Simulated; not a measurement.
# TmAu2Sn, PBE: a self-consistent calculation at fixed positions

Program: an electronic-structure code (development build), plane waves with its own PAW datasets. The cell is a known structure type with other elements put in, then strained and with its atoms displaced. It was generated, and needn't be a real material.

## Input

Lengths are in Å, energies in eV and positions fractional. Keys for the starting density, mixing and convergence are left out.

```yaml
crystal:
  lattice:
    - [-0.003239, 3.397233, 3.441934]
    - [3.360455, 0.062363, 3.376331]
    - [3.390593, 3.361769, 0.032224]
  atoms:
    - { symbol: Tm, position: [0.50754, 0.492101, 0.507394] }
    - { symbol: Au, position: [0.259815, 0.247594, 0.252208] }
    - { symbol: Au, position: [0.742311, 0.743049, 0.739027] }
    - { symbol: Sn, position: [0.020706, 0.974178, 0.984776] }
kpoints:
  mp_grid: { grid: [5, 5, 5], shift: [0.5, 0.5, 0.0] }
magnetization:
  spin_polarized: false
scf:
  occupations: { method: fermi_dirac }
  lower_state_search: "off"
hamiltonian:
  pseudopotentials: { kind: paw }
  xc: pbe
basis:
  ecutwfc: 420
```

## Result

- Free energy: -45236.3616 eV per cell, -11309.0904 eV per atom (its zero depends on the PAW datasets)
- Energy extrapolated to zero smearing: -45236.1716 eV per cell
- Valence electrons: 75
- k-points at the start of the run: 63
- Spin: not polarised

Electrons near each atom are the smooth valence density's integral over a sphere (radii in Å: Tm 1.40, Au 1.40, Sn 1.40). The spheres may overlap, only waves up to 11 Å⁻¹ are summed, and the values aren't ionic charges.

| Atom | Electrons |
|---|---|
| Tm 1 | 21.08 |
| Au 2 | 17.98 |
| Au 3 | 17.98 |
| Sn 4 | 12.32 |

Long-wave Fourier components of the smooth valence density, as its integral over the cell times exp(-iG·r), in electrons:

| h k l | d, Å | Re | Im |
|---|---|---|---|
| 1 0 0 | 3.934 | -9.74 | -0.42 |
| 1 1 1 | 3.929 | -5.05 | 2.22 |
| 0 0 1 | 3.879 | -9.28 | 1.75 |
| 0 1 0 | 3.833 | -8.58 | 0.68 |
| 1 1 0 | 3.392 | 0.03 | -0.26 |
| 0 1 1 | 3.377 | -0.24 | 0.86 |
| 1 0 1 | 3.347 | 0.05 | -2.42 |
| 2 1 1 | 2.418 | 38.5 | -0.46 |
| 1 0 -1 | 2.405 | 38.5 | -2.10 |
| 1 1 2 | 2.387 | 37.8 | 1.61 |
| 1 2 1 | 2.381 | 37.7 | 3.35 |
| 1 -1 0 | 2.368 | 37.6 | -3.78 |
| 0 1 -1 | 2.349 | 37.5 | 1.73 |
| 2 1 0 | 2.063 | -4.72 | 0.04 |

This state isn't known to be the ground state.
